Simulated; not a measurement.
# Ni4H4Sn4Ce4, r2SCAN: a self-consistent calculation at fixed positions

Program: an electronic-structure code (development build), plane waves with its own PAW datasets. The cell matches entry 1533267 of the Crystallography Open Database, at 0.977 times its volume per atom.

## Input

Lengths are in Å, energies in eV and positions fractional. Keys for the starting density, mixing and convergence are left out.

```yaml
crystal:
  lattice:
    - [7.18131683, 0.0, 0.0]
    - [0.0, 8.37985659, 0.0]
    - [0.0, 0.0, 4.36355781]
  atoms:
    - { symbol: Ni, position: [0.7868, 0.8999, 0.233] }
    - { symbol: Ni, position: [0.2132, 0.1001, 0.733] }
    - { symbol: Ni, position: [0.7132, 0.3999, 0.733] }
    - { symbol: Ni, position: [0.2868, 0.6001, 0.233] }
    - { symbol: H, position: [0.4325, 0.0757, 0.768] }
    - { symbol: H, position: [0.5675, 0.9243, 0.268] }
    - { symbol: H, position: [0.0675, 0.5757, 0.268] }
    - { symbol: H, position: [0.9325, 0.4243, 0.768] }
    - { symbol: Sn, position: [0.6729, 0.5753, 0.259] }
    - { symbol: Sn, position: [0.3271, 0.4247, 0.759] }
    - { symbol: Sn, position: [0.8271, 0.0753, 0.759] }
    - { symbol: Sn, position: [0.1729, 0.9247, 0.259] }
    - { symbol: Ce, position: [0.01, 0.3063, 0.211] }
    - { symbol: Ce, position: [0.99, 0.6937, 0.711] }
    - { symbol: Ce, position: [0.49, 0.8063, 0.711] }
    - { symbol: Ce, position: [0.51, 0.1937, 0.211] }
kpoints:
  mp_grid: { grid: [3, 2, 4], shift: [0.0, 0.5, 0.0] }
magnetization:
  spin_polarized: false
scf:
  occupations: { method: fermi_dirac }
  lower_state_search: standard
hamiltonian:
  pseudopotentials: { kind: paw }
  xc: r2scan
total_charge: -2
basis:
  ecutwfc: 500
```

## Result

- Free energy: -73938.3724 eV per cell, -4621.1483 eV per atom (its zero depends on the PAW datasets)
- Energy extrapolated to zero smearing: -73938.0060 eV per cell
- Valence electrons: 182
- k-points at the start of the run: 6
- Spin: not polarised

Electrons near each atom are the smooth valence density's integral over a sphere (radii in Å: Ni 1.38, H 0.66, Sn 1.40, Ce 1.40). The spheres may overlap, only waves up to 11 Å⁻¹ are summed, and the values aren't ionic charges.

| Atom | Electrons |
|---|---|
| Ni 1 | 17.89 |
| Ni 2 | 17.89 |
| Ni 3 | 17.89 |
| Ni 4 | 17.89 |
| H 5 | 0.73 |
| H 6 | 0.73 |
| H 7 | 0.73 |
| H 8 | 0.73 |
| Sn 9 | 12.51 |
| Sn 10 | 12.51 |
| Sn 11 | 12.51 |
| Sn 12 | 12.51 |
| Ce 13 | 9.46 |
| Ce 14 | 9.46 |
| Ce 15 | 9.46 |
| Ce 16 | 9.46 |

Long-wave Fourier components of the smooth valence density, as its integral over the cell times exp(-iG·r), in electrons:

| h k l | d, Å | Re | Im |
|---|---|---|---|
| 1 1 0 | 5.453 | 16.5 | 0.00 |
| 1 -1 0 | 5.453 | 16.5 | 0.00 |
| 0 2 0 | 4.190 | 23.7 | 0.00 |
| 0 1 1 | 3.870 | 31.3 | -3.44 |
| 0 1 -1 | 3.870 | -31.3 | -3.44 |
| 1 2 0 | 3.619 | -27.7 | 0.00 |
| 1 -2 0 | 3.619 | 27.7 | 0.00 |
| 2 0 0 | 3.591 | -48.8 | 0.00 |
| 1 1 1 | 3.407 | 18.3 | 6.48 |
| 1 1 -1 | 3.407 | -18.3 | 6.48 |
| 1 -1 1 | 3.407 | 18.3 | 6.48 |
| 1 -1 -1 | 3.407 | -18.3 | 6.48 |
| 2 1 0 | 3.300 | -3.19 | 0.00 |
| 2 -1 0 | 3.300 | 3.19 | 0.00 |

This state isn't known to be the ground state.
